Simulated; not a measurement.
# Li2S4Cu2, r2SCAN: a self-consistent calculation at fixed positions

Program: an electronic-structure code (development build), plane waves with its own PAW datasets. The cell is a known structure type with other elements put in, at an estimated volume. It was generated, and needn't be a real material.

## Input

Lengths are in Å, energies in eV and positions fractional. Keys for the starting density, mixing and convergence are left out.

```yaml
crystal:
  lattice:
    - [6.87698623, 0.0, 0.0]
    - [-1.71924656, 2.97782839, 0.0]
    - [-1.71924656, 0.99260912, 6.32109644]
  atoms:
    - { symbol: Li, position: [0.25, 0.5, 0.5], spin: 0.6 }
    - { symbol: Li, position: [0.75, 0.5, 0.5], spin: 0.6 }
    - { symbol: S, position: [0.1315, 0.737, 0.789], spin: 0.6 }
    - { symbol: S, position: [0.6315, 0.737, 0.789], spin: 0.6 }
    - { symbol: S, position: [0.3685, 0.263, 0.211], spin: 0.6 }
    - { symbol: S, position: [0.8685, 0.263, 0.211], spin: 0.6 }
    - { symbol: Cu, position: [0.0, 0.0, 0.0], spin: -0.11 }
    - { symbol: Cu, position: [0.5, 0.0, 0.0], spin: -0.11 }
kpoints:
  mp_grid: { grid: [3, 6, 3], shift: [0.0, 0.0, 0.0] }
magnetization:
  spin_polarized: true
scf:
  occupations: { method: cold, width: 0.1949 }
hamiltonian:
  pseudopotentials: { kind: paw }
  xc: r2scan
basis:
  ecutwfc: 500
```

## Result

- Free energy: -17299.8795 eV per cell, -2162.4849 eV per atom (its zero depends on the PAW datasets)
- Valence electrons: 68
- Spin: collinear
- Total spin moment of the cell: about 2.0 μB

Electrons near each atom are the smooth valence density's integral over a sphere (radii in Å: Li 1.40, S 1.32, Cu 1.40). The spheres may overlap, only waves up to 11 Å⁻¹ are summed, and the values aren't ionic charges. The spin moments are the program's own, from other spheres that don't overlap.

| Atom | Electrons | Spin moment, μB |
|---|---|---|
| Li 1 | 2.57 | 0.02 |
| Li 2 | 2.57 | 0.02 |
| S 3 | 5.33 | 0.21 |
| S 4 | 5.33 | 0.21 |
| S 5 | 5.33 | 0.21 |
| S 6 | 5.33 | 0.21 |
| Cu 7 | 18.68 | 0.38 |
| Cu 8 | 18.68 | 0.38 |

Long-wave Fourier components of the smooth valence density, as its integral over the cell times exp(-iG·r), in electrons:

| h k l | d, Å | Re | Im |
|---|---|---|---|
| 0 0 1 | 6.321 | 35.2 | 0.00 |
| 0 0 2 | 3.160 | 23.3 | 0.00 |
| 0 1 0 | 2.942 | 24.3 | 0.00 |
| 2 -1 -1 | 2.942 | 24.3 | 0.00 |
| 2 0 0 | 2.942 | 24.3 | 0.00 |
| 0 1 1 | 2.841 | 22.4 | 0.00 |
| 2 -1 0 | 2.841 | 22.4 | 0.00 |
| 2 0 -1 | 2.841 | 22.4 | 0.00 |
| 0 1 -1 | 2.522 | 36.7 | 0.00 |
| 2 -1 -2 | 2.522 | 36.7 | 0.00 |
| 2 0 1 | 2.522 | 36.7 | 0.00 |
| 0 1 2 | 2.342 | 19.9 | 0.00 |
| 2 -1 1 | 2.342 | 19.9 | 0.00 |
| 2 0 -2 | 2.342 | 19.9 | 0.00 |

This state isn't known to be the ground state.
